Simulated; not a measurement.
# Ge2BLi4, PBE: a self-consistent calculation at fixed positions

Program: an electronic-structure code (development build), plane waves with its own PAW datasets. The cell is strained, with displaced atoms. It was generated, and needn't be a real material.

## Input

Lengths are in Å, energies in eV and positions fractional. Keys for the starting density, mixing and convergence are left out.

```yaml
crystal:
  lattice:
    - [4.512116, -0.039733, 0.015491]
    - [-2.290468, 3.915655, 0.045084]
    - [-2.24632, 1.401981, 6.074345]
  atoms:
    - { symbol: Ge, position: [0.408347, 0.662701, 0.210818] }
    - { symbol: Ge, position: [0.345499, 0.717934, 0.842053] }
    - { symbol: B, position: [0.074198, 0.83395, 0.362818] }
    - { symbol: Li, position: [0.796156, 0.166905, 0.529409] }
    - { symbol: Li, position: [0.736321, 0.380629, 0.069948] }
    - { symbol: Li, position: [0.012119, 0.943215, 0.023281] }
    - { symbol: Li, position: [0.513956, 0.351488, 0.642562] }
kpoints:
  mp_grid: { grid: [5, 5, 3], shift: [0.0, 0.0, 0.0] }
magnetization:
  spin_polarized: false
scf:
  occupations: { method: fermi_dirac }
  lower_state_search: "off"
hamiltonian:
  pseudopotentials: { kind: paw }
  xc: pbe
basis:
  ecutwfc: 420
```

## Result

- Free energy: -9562.5825 eV per cell, -1366.0832 eV per atom (its zero depends on the PAW datasets)
- Energy extrapolated to zero smearing: -9562.5390 eV per cell
- Valence electrons: 43
- k-points at the start of the run: 38
- Spin: not polarised

Electrons near each atom are the smooth valence density's integral over a sphere (radii in Å: Ge 1.40, B 1.15, Li 1.40). The spheres may overlap, only waves up to 11 Å⁻¹ are summed, and the values aren't ionic charges.

| Atom | Electrons |
|---|---|
| Ge 1 | 12.96 |
| Ge 2 | 12.99 |
| B 3 | 2.23 |
| Li 4 | 2.57 |
| Li 5 | 2.83 |
| Li 6 | 3.10 |
| Li 7 | 2.73 |

Long-wave Fourier components of the smooth valence density, as its integral over the cell times exp(-iG·r), in electrons:

| h k l | d, Å | Re | Im |
|---|---|---|---|
| 0 0 1 | 6.063 | 9.09 | -2.51 |
| 1 -1 -1 | 3.851 | -5.71 | 10.8 |
| 1 0 0 | 3.804 | -13.2 | -11.7 |
| 0 1 0 | 3.787 | -6.68 | 17.4 |
| 0 1 1 | 3.616 | -0.47 | 11.7 |
| 1 -1 0 | 3.601 | -7.32 | 13.8 |
| 1 0 -1 | 3.539 | -5.34 | -6.69 |
| 0 0 2 | 3.031 | -8.45 | 1.28 |
| 1 -1 -2 | 2.986 | 5.37 | -5.15 |
| 1 0 1 | 2.978 | -1.99 | -4.74 |
| 0 1 -1 | 2.918 | -4.20 | 5.98 |
| 0 1 2 | 2.695 | -1.43 | -9.48 |
| 1 -1 1 | 2.661 | 0.45 | -0.20 |
| 1 0 -2 | 2.626 | 3.95 | 8.88 |

This state isn't known to be the ground state.
